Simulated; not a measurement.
# Mn2F4, r2SCAN: a self-consistent calculation at fixed positions

Program: an electronic-structure code (development build), plane waves with its own PAW datasets. The cell is a known structure type with other elements put in, at an estimated volume. It was generated, and needn't be a real material.

## Input

Lengths are in Å, energies in eV and positions fractional. Keys for the starting density, mixing and convergence are left out.

```yaml
crystal:
  lattice:
    - [5.10509242, 0.0, 0.0]
    - [0.0, 5.10509242, 0.0]
    - [0.0, 0.0, 3.35584106]
  atoms:
    - { symbol: Mn, position: [0.0, 0.0, 0.0], spin: 5.0 }
    - { symbol: Mn, position: [0.5, 0.5, 0.5], spin: -5.0 }
    - { symbol: F, position: [0.304, 0.304, 0.0] }
    - { symbol: F, position: [0.696, 0.696, 0.0] }
    - { symbol: F, position: [0.804, 0.196, 0.5] }
    - { symbol: F, position: [0.196, 0.804, 0.5] }
kpoints:
  mp_grid: { grid: [4, 4, 5], shift: [0.0, 0.0, 0.5] }
magnetization:
  spin_polarized: true
scf:
  occupations: { method: fermi_dirac }
hamiltonian:
  pseudopotentials: { kind: paw }
  xc: r2scan
basis:
  ecutwfc: 500
```

## Result

- Free energy: -11052.5007 eV per cell, -1842.0834 eV per atom (its zero depends on the PAW datasets)
- Energy extrapolated to zero smearing: -11052.5007 eV per cell
- Valence electrons: 58
- k-points at the start of the run: 21
- Spin: collinear
- Total spin moment of the cell: about 0.0 μB

Electrons near each atom are the smooth valence density's integral over a sphere (radii in Å: Mn 1.40, F 0.96). The spheres may overlap, only waves up to 11 Å⁻¹ are summed, and the values aren't ionic charges. The spin moments are the program's own, from other spheres that don't overlap.

| Atom | Electrons | Spin moment, μB |
|---|---|---|
| Mn 1 | 13.79 | 4.33 |
| Mn 2 | 13.79 | -4.33 |
| F 3 | 6.73 | -0.03 |
| F 4 | 6.73 | -0.03 |
| F 5 | 6.73 | 0.03 |
| F 6 | 6.73 | 0.03 |

Long-wave Fourier components of the smooth valence density, as its integral over the cell times exp(-iG·r), in electrons:

| h k l | d, Å | Re | Im |
|---|---|---|---|
| 1 1 0 | 3.610 | 25.1 | 0.00 |
| 1 -1 0 | 3.610 | 25.1 | 0.00 |
| 0 1 1 | 2.804 | 12.7 | 0.00 |
| 0 1 -1 | 2.804 | 12.7 | 0.00 |
| 1 0 1 | 2.804 | 12.7 | 0.00 |
| 1 0 -1 | 2.804 | 12.7 | 0.00 |
| 0 2 0 | 2.553 | 3.21 | 0.00 |
| 2 0 0 | 2.553 | 3.21 | 0.00 |
| 1 1 1 | 2.458 | -17.3 | 0.00 |
| 1 1 -1 | 2.458 | -17.3 | 0.00 |
| 1 -1 1 | 2.458 | 17.3 | 0.00 |
| 1 -1 -1 | 2.458 | 17.3 | 0.00 |
| 1 2 0 | 2.283 | 10.8 | 0.00 |
| 1 -2 0 | 2.283 | -10.8 | 0.00 |

This state isn't known to be the ground state.
